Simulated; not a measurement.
# Lu4Ru4B8, PBE: a self-consistent calculation at fixed positions

Program: an electronic-structure code (development build), plane waves with its own PAW datasets. The cell matches entry 1510751 of the Crystallography Open Database, at 0.984 times its volume per atom.

## Input

Lengths are in Å, energies in eV and positions fractional. Keys for the starting density, mixing and convergence are left out.

```yaml
crystal:
  lattice:
    - [5.778619, 0.0, 0.0]
    - [0.0, 5.201652, 0.0]
    - [0.0, 0.0, 6.251135]
  atoms:
    - { symbol: Lu, position: [0.0105, 0.25, 0.1648] }
    - { symbol: Lu, position: [0.4895, 0.75, 0.6648] }
    - { symbol: Lu, position: [0.5105, 0.25, 0.3352] }
    - { symbol: Lu, position: [0.9895, 0.75, 0.8352] }
    - { symbol: Ru, position: [0.1816, 0.25, 0.6824] }
    - { symbol: Ru, position: [0.3184, 0.75, 0.1824] }
    - { symbol: Ru, position: [0.6816, 0.25, 0.8176] }
    - { symbol: Ru, position: [0.8184, 0.75, 0.3176] }
    - { symbol: B, position: [0.358, 0.084, 0.964] }
    - { symbol: B, position: [0.142, 0.916, 0.464] }
    - { symbol: B, position: [0.858, 0.416, 0.536] }
    - { symbol: B, position: [0.642, 0.584, 0.036] }
    - { symbol: B, position: [0.642, 0.916, 0.036] }
    - { symbol: B, position: [0.858, 0.084, 0.536] }
    - { symbol: B, position: [0.142, 0.584, 0.464] }
    - { symbol: B, position: [0.358, 0.416, 0.964] }
kpoints:
  mp_grid: { grid: [3, 4, 3], shift: [0.0, 0.0, 0.0] }
magnetization:
  spin_polarized: false
scf:
  occupations: { method: fermi_dirac }
  lower_state_search: "off"
hamiltonian:
  pseudopotentials: { kind: paw }
  xc: pbe
basis:
  ecutwfc: 420
```

## Result

- Free energy: -83702.0432 eV per cell, -5231.3777 eV per atom (its zero depends on the PAW datasets)
- Energy extrapolated to zero smearing: -83701.8995 eV per cell
- Valence electrons: 188
- k-points at the start of the run: 12
- Spin: not polarised

Electrons near each atom are the smooth valence density's integral over a sphere (radii in Å: Lu 1.40, Ru 1.40, B 1.15). The spheres may overlap, only waves up to 11 Å⁻¹ are summed, and the values aren't ionic charges.

| Atom | Electrons |
|---|---|
| Lu 1 | 23.18 |
| Lu 2 | 23.18 |
| Lu 3 | 23.18 |
| Lu 4 | 23.18 |
| Ru 5 | 15.55 |
| Ru 6 | 15.55 |
| Ru 7 | 15.55 |
| Ru 8 | 15.55 |
| B 9 | 3.24 |
| B 10 | 3.24 |
| B 11 | 3.24 |
| B 12 | 3.24 |
| B 13 | 3.24 |
| B 14 | 3.24 |
| B 15 | 3.24 |
| B 16 | 3.24 |

Long-wave Fourier components of the smooth valence density, as its integral over the cell times exp(-iG·r), in electrons:

| h k l | d, Å | Re | Im |
|---|---|---|---|
| 1 0 1 | 4.243 | 22.9 | 0.00 |
| 1 0 -1 | 4.243 | 22.9 | 0.00 |
| 0 1 1 | 3.998 | -23.1 | 0.00 |
| 0 1 -1 | 3.998 | 23.1 | 0.00 |
| 1 1 1 | 3.288 | 8.24 | 0.00 |
| 1 1 -1 | 3.288 | 8.24 | 0.00 |
| 1 -1 1 | 3.288 | -8.24 | 0.00 |
| 1 -1 -1 | 3.288 | -8.24 | 0.00 |
| 0 0 2 | 3.126 | -49.6 | 0.00 |
| 2 0 0 | 2.889 | 39.9 | 0.00 |
| 1 0 2 | 2.749 | -24.9 | 0.00 |
| 1 0 -2 | 2.749 | 24.9 | 0.00 |
| 2 0 1 | 2.623 | 14.3 | 0.00 |
| 2 0 -1 | 2.623 | -14.3 | 0.00 |

This state isn't known to be the ground state.
